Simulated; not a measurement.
# HfF6Rb2, PBE: a self-consistent calculation at fixed positions

Program: an electronic-structure code (development build), plane waves with its own PAW datasets. The cell is strained, with displaced atoms. It was generated, and needn't be a real material.

## Input

Lengths are in Å, energies in eV and positions fractional. Keys for the starting density, mixing and convergence are left out.

```yaml
crystal:
  lattice:
    - [5.873452, -0.093808, -0.083672]
    - [-3.017966, 5.339857, 0.025662]
    - [-0.06568, -0.01466, 4.661815]
  atoms:
    - { symbol: Hf, position: [0.004011, 0.997116, 0.985527] }
    - { symbol: F, position: [0.171356, 0.831028, 0.230389] }
    - { symbol: F, position: [0.173823, 0.334454, 0.224064] }
    - { symbol: F, position: [0.678822, 0.842316, 0.239632] }
    - { symbol: F, position: [0.827383, 0.14745, 0.797285] }
    - { symbol: F, position: [0.328983, 0.150616, 0.778807] }
    - { symbol: F, position: [0.82905, 0.660833, 0.802558] }
    - { symbol: Rb, position: [0.336495, 0.667702, 0.724452] }
    - { symbol: Rb, position: [0.669754, 0.339322, 0.312652] }
kpoints:
  mp_grid: { grid: [4, 4, 4], shift: [0.5, 0.5, 0.5] }
magnetization:
  spin_polarized: false
scf:
  occupations: { method: fermi_dirac }
  lower_state_search: "off"
hamiltonian:
  pseudopotentials: { kind: paw }
  xc: pbe
total_charge: -1
basis:
  ecutwfc: 420
```

## Result

- Free energy: -27108.7850 eV per cell, -3012.0872 eV per atom (its zero depends on the PAW datasets)
- Energy extrapolated to zero smearing: -27108.7305 eV per cell
- Valence electrons: 87
- k-points at the start of the run: 32
- Spin: not polarised

Electrons near each atom are the smooth valence density's integral over a sphere (radii in Å: Hf 1.40, F 0.96, Rb 1.40). The spheres may overlap, only waves up to 11 Å⁻¹ are summed, and the values aren't ionic charges.

| Atom | Electrons |
|---|---|
| Hf 1 | 24.93 |
| F 2 | 6.75 |
| F 3 | 6.74 |
| F 4 | 6.75 |
| F 5 | 6.81 |
| F 6 | 6.79 |
| F 7 | 6.78 |
| Rb 8 | 7.51 |
| Rb 9 | 7.51 |

Long-wave Fourier components of the smooth valence density, as its integral over the cell times exp(-iG·r), in electrons:

| h k l | d, Å | Re | Im |
|---|---|---|---|
| 0 1 0 | 5.291 | 23.2 | 1.15 |
| 1 -1 0 | 5.203 | 22.3 | -1.00 |
| 1 0 0 | 5.066 | 21.8 | -0.34 |
| 0 0 1 | 4.660 | 25.2 | 1.62 |
| 1 -1 -1 | 3.510 | 19.3 | -1.79 |
| 0 1 -1 | 3.509 | 19.6 | -1.65 |
| 0 1 1 | 3.485 | 22.2 | 3.18 |
| 1 0 -1 | 3.478 | 23.6 | -1.35 |
| 1 -1 1 | 3.434 | 22.8 | 1.03 |
| 1 0 1 | 3.383 | 19.7 | 0.70 |
| 1 -2 0 | 3.066 | 15.2 | 0.24 |
| 1 1 0 | 2.982 | 14.7 | 0.28 |
| 2 -1 0 | 2.935 | 14.5 | -0.25 |
| 0 2 0 | 2.645 | 0.24 | -0.13 |

This state isn't known to be the ground state.
